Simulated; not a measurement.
# Cs4Sb2Ag2Cl12, r2SCAN: a self-consistent calculation at fixed positions

Program: an electronic-structure code (development build), plane waves with its own PAW datasets. The cell is strained, with displaced atoms. It was generated, and needn't be a real material.

## Input

Lengths are in Å, energies in eV and positions fractional. Keys for the starting density, mixing and convergence are left out.

```yaml
crystal:
  lattice:
    - [-5.425934, 0.196122, 5.360413]
    - [5.191537, 0.23632, 5.126016]
    - [0.040198, 10.612344, 0.432441]
  atoms:
    - { symbol: Cs, position: [0.000903, 0.512435, 0.245433] }
    - { symbol: Cs, position: [0.49716, 0.989852, 0.735956] }
    - { symbol: Cs, position: [0.988574, 0.49826, 0.75349] }
    - { symbol: Cs, position: [0.50026, 0.995384, 0.24778] }
    - { symbol: Sb, position: [0.003315, 0.998172, 0.986168] }
    - { symbol: Sb, position: [0.498751, 0.509204, 0.498049] }
    - { symbol: Ag, position: [0.025869, 0.976035, 0.509537] }
    - { symbol: Ag, position: [0.50213, 0.469826, 0.006216] }
    - { symbol: Cl, position: [0.259021, 0.735499, 0.488766] }
    - { symbol: Cl, position: [0.750313, 0.243737, 0.988141] }
    - { symbol: Cl, position: [0.003694, 0.990406, 0.25903] }
    - { symbol: Cl, position: [0.492898, 0.505125, 0.735866] }
    - { symbol: Cl, position: [0.255654, 0.756099, 0.998429] }
    - { symbol: Cl, position: [0.726248, 0.274305, 0.513205] }
    - { symbol: Cl, position: [0.997105, 0.989297, 0.740899] }
    - { symbol: Cl, position: [0.517117, 0.508364, 0.257528] }
    - { symbol: Cl, position: [0.227037, 0.249439, 0.995877] }
    - { symbol: Cl, position: [0.754746, 0.749448, 0.510194] }
    - { symbol: Cl, position: [0.252373, 0.270825, 0.518417] }
    - { symbol: Cl, position: [0.766756, 0.758443, 0.007999] }
kpoints:
  mp_grid: { grid: [3, 3, 2], shift: [0.0, 0.0, 0.0] }
magnetization:
  spin_polarized: false
scf:
  occupations: { method: cold, width: 0.0706 }
  lower_state_search: "off"
hamiltonian:
  pseudopotentials: { kind: paw }
  xc: r2scan
basis:
  ecutwfc: 500
```

## Result

- Free energy: -63981.2848 eV per cell, -3199.0642 eV per atom (its zero depends on the PAW datasets)
- Energy extrapolated to zero smearing: -63981.2848 eV per cell
- Valence electrons: 188
- k-points at the start of the run: 10
- Spin: not polarised

Electrons near each atom are the smooth valence density's integral over a sphere (radii in Å: Cs 1.40, Sb 1.40, Ag 1.40, Cl 1.28). The spheres may overlap, only waves up to 11 Å⁻¹ are summed, and the values aren't ionic charges.

| Atom | Electrons |
|---|---|
| Cs 1 | 6.68 |
| Cs 2 | 6.68 |
| Cs 3 | 6.68 |
| Cs 4 | 6.67 |
| Sb 5 | 12.86 |
| Sb 6 | 13.02 |
| Ag 7 | 17.97 |
| Ag 8 | 17.89 |
| Cl 9 | 6.31 |
| Cl 10 | 6.25 |
| Cl 11 | 6.20 |
| Cl 12 | 6.26 |
| Cl 13 | 6.22 |
| Cl 14 | 6.27 |
| Cl 15 | 6.27 |
| Cl 16 | 6.26 |
| Cl 17 | 6.27 |
| Cl 18 | 6.25 |
| Cl 19 | 6.25 |
| Cl 20 | 6.25 |

Long-wave Fourier components of the smooth valence density, as its integral over the cell times exp(-iG·r), in electrons:

| h k l | d, Å | Re | Im |
|---|---|---|---|
| 0 0 1 | 10.585 | -1.88 | 3.03 |
| 1 0 0 | 7.619 | -0.05 | -2.26 |
| 0 1 0 | 7.284 | -1.43 | 2.84 |
| 1 0 1 | 6.343 | -5.05 | 5.63 |
| 0 1 1 | 6.189 | -3.55 | -3.90 |
| 1 0 -1 | 6.035 | -5.01 | 0.07 |
| 0 1 -1 | 5.828 | -8.05 | -9.08 |
| 1 -1 0 | 5.305 | 54.5 | -8.59 |
| 0 0 2 | 5.293 | 54.9 | -4.15 |
| 1 1 0 | 5.226 | 55.2 | 2.17 |
| 1 1 1 | 4.847 | -1.33 | 3.14 |
| 1 -1 -1 | 4.762 | -0.39 | 0.16 |
| 1 -1 1 | 4.723 | -1.89 | 3.00 |
| 1 1 -1 | 4.540 | -1.50 | 1.37 |

This state isn't known to be the ground state.
